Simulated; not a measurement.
# KCuSe3, r2SCAN0: a self-consistent calculation at fixed positions

Program: an electronic-structure code (development build), plane waves with its own PAW datasets. The cell is a known structure type with other elements put in, at an estimated volume. It was generated, and needn't be a real material.

## Input

Lengths are in Å, energies in eV and positions fractional. Keys for the starting density, mixing and convergence are left out.

```yaml
crystal:
  lattice:
    - [4.737261, 0.0, 0.0]
    - [0.0, 4.737261, 0.0]
    - [0.0, 0.0, 4.737261]
  atoms:
    - { symbol: K, position: [0.0, 0.0, 0.0] }
    - { symbol: Cu, position: [0.5, 0.5, 0.5], spin: 1.0 }
    - { symbol: Se, position: [0.5, 0.5, 0.0] }
    - { symbol: Se, position: [0.0, 0.5, 0.5] }
    - { symbol: Se, position: [0.5, 0.0, 0.5] }
kpoints:
  mp_grid: { grid: [2, 2, 2], shift: [0, 0, 0] }
magnetization:
  spin_polarized: true
scf:
  occupations: { method: fermi_dirac }
hamiltonian:
  pseudopotentials: { kind: paw }
  xc: r2scan0
basis:
  ecutwfc: 500
```

## Result

The hybrid ran on the mesh above. Its free energy and density were then corrected to a 4×4×4 mesh, by adding the change that an r2SCAN run showed between the two meshes.

- Free energy: -24603.8719 eV per cell, -4920.7744 eV per atom (its zero depends on the PAW datasets)
- Valence electrons: 76
- k-points at the start of the run: 4
- Spin: collinear
- Total spin moment of the cell: about 0.5 μB

Electrons near each atom are the smooth valence density's integral over a sphere (radii in Å: K 1.40, Cu 1.40, Se 1.40). The spheres may overlap, only waves up to 11 Å⁻¹ are summed, and the values aren't ionic charges. The spin moments are the program's own, from other spheres that don't overlap.

| Atom | Electrons | Spin moment, μB |
|---|---|---|
| K 1 | 7.92 | 0.00 |
| Cu 2 | 19.01 | -0.01 |
| Se 3 | 14.94 | 0.10 |
| Se 4 | 14.94 | 0.10 |
| Se 5 | 14.94 | 0.10 |

Long-wave Fourier components of the smooth valence density, as its integral over the cell times exp(-iG·r), in electrons:

| h k l | d, Å | Re | Im |
|---|---|---|---|
| 0 0 1 | 4.737 | -23.4 | 0.00 |
| 0 1 0 | 4.737 | -23.4 | 0.00 |
| 1 0 0 | 4.737 | -23.4 | 0.00 |
| 0 1 1 | 3.350 | 9.06 | 0.00 |
| 0 1 -1 | 3.350 | 9.06 | 0.00 |
| 1 0 1 | 3.350 | 9.06 | 0.00 |
| 1 0 -1 | 3.350 | 9.06 | 0.00 |
| 1 1 0 | 3.350 | 9.06 | 0.00 |
| 1 -1 0 | 3.350 | 9.06 | 0.00 |
| 1 1 1 | 2.735 | 21.2 | 0.00 |
| 1 1 -1 | 2.735 | 21.2 | 0.00 |
| 1 -1 1 | 2.735 | 21.2 | 0.00 |
| 1 -1 -1 | 2.735 | 21.2 | 0.00 |
| 0 0 2 | 2.369 | 43.9 | 0.00 |

This state isn't known to be the ground state.
